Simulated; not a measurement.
# Sm2GaTaO6, PBE: a self-consistent calculation at fixed positions

Program: an electronic-structure code (development build), plane waves with its own PAW datasets. The cell is a known structure type with other elements put in, then strained and with its atoms displaced. It was generated, and needn't be a real material.

## Input

Lengths are in Å, energies in eV and positions fractional. Keys for the starting density, mixing and convergence are left out.

```yaml
crystal:
  lattice:
    - [0.11731, 5.558247, -0.074254]
    - [5.824271, 0.11731, 0.027354]
    - [2.951424, 2.890351, -3.775899]
  atoms:
    - { symbol: Sm, position: [0.744473, 0.254032, 0.497976] }
    - { symbol: Sm, position: [0.252333, 0.764858, 0.487453] }
    - { symbol: Ga, position: [0.016605, 0.994799, 0.989791] }
    - { symbol: Ta, position: [0.496255, 0.504722, 0.995592] }
    - { symbol: O, position: [0.254903, 0.249539, 0.49702] }
    - { symbol: O, position: [0.749368, 0.751917, 0.492237] }
    - { symbol: O, position: [0.230574, 0.263796, 0.997685] }
    - { symbol: O, position: [0.255799, 0.763775, 0.001744] }
    - { symbol: O, position: [0.761127, 0.724705, 0.011357] }
    - { symbol: O, position: [0.73915, 0.224982, 0.004018] }
kpoints:
  mp_grid: { grid: [4, 4, 5], shift: [0.0, 0.0, 0.5] }
magnetization:
  spin_polarized: true
scf:
  occupations: { method: fermi_dirac }
hamiltonian:
  pseudopotentials: { kind: paw }
  xc: pbe
basis:
  ecutwfc: 420
```

## Result

- Free energy: -33620.3494 eV per cell, -3362.0349 eV per atom (its zero depends on the PAW datasets)
- Energy extrapolated to zero smearing: -33620.1243 eV per cell
- Valence electrons: 94
- k-points at the start of the run: 42
- Spin: collinear
- Total spin moment of the cell: about 11.9 μB

Electrons near each atom are the smooth valence density's integral over a sphere (radii in Å: Sm 1.40, Ga 1.40, Ta 1.40, O 0.95). The spheres may overlap, only waves up to 11 Å⁻¹ are summed, and the values aren't ionic charges. The spin moments are the program's own, from other spheres that don't overlap.

| Atom | Electrons | Spin moment, μB |
|---|---|---|
| Sm 1 | 13.76 | 5.63 |
| Sm 2 | 13.75 | 5.64 |
| Ga 3 | 13.36 | 0.00 |
| Ta 4 | 12.11 | 0.08 |
| O 5 | 5.84 | -0.01 |
| O 6 | 5.82 | -0.01 |
| O 7 | 5.73 | -0.02 |
| O 8 | 5.80 | -0.01 |
| O 9 | 5.73 | -0.02 |
| O 10 | 5.73 | -0.01 |

Long-wave Fourier components of the smooth valence density, as its integral over the cell times exp(-iG·r), in electrons:

| h k l | d, Å | Re | Im |
|---|---|---|---|
| 0 1 0 | 4.623 | 2.34 | 0.53 |
| 0 1 1 | 4.575 | 1.87 | 1.02 |
| 1 0 1 | 4.524 | 2.67 | -0.86 |
| 1 0 0 | 4.406 | 1.22 | -1.25 |
| 1 1 1 | 4.104 | 6.78 | 0.34 |
| 1 -1 0 | 3.937 | 6.65 | -2.45 |
| 0 0 1 | 3.751 | 7.00 | -0.92 |
| 0 2 1 | 2.910 | 23.7 | -0.93 |
| 1 1 2 | 2.787 | 22.3 | 1.13 |
| 2 0 1 | 2.777 | 22.4 | 0.02 |
| 1 -1 1 | 2.753 | 21.7 | 1.50 |
| 1 1 0 | 2.751 | 21.9 | -1.40 |
| 1 -1 -1 | 2.680 | 21.2 | -0.66 |
| 1 2 2 | 2.478 | 6.31 | 0.78 |

This state isn't known to be the ground state. An open f shell has many self-consistent states, and a run often ends in a higher one.
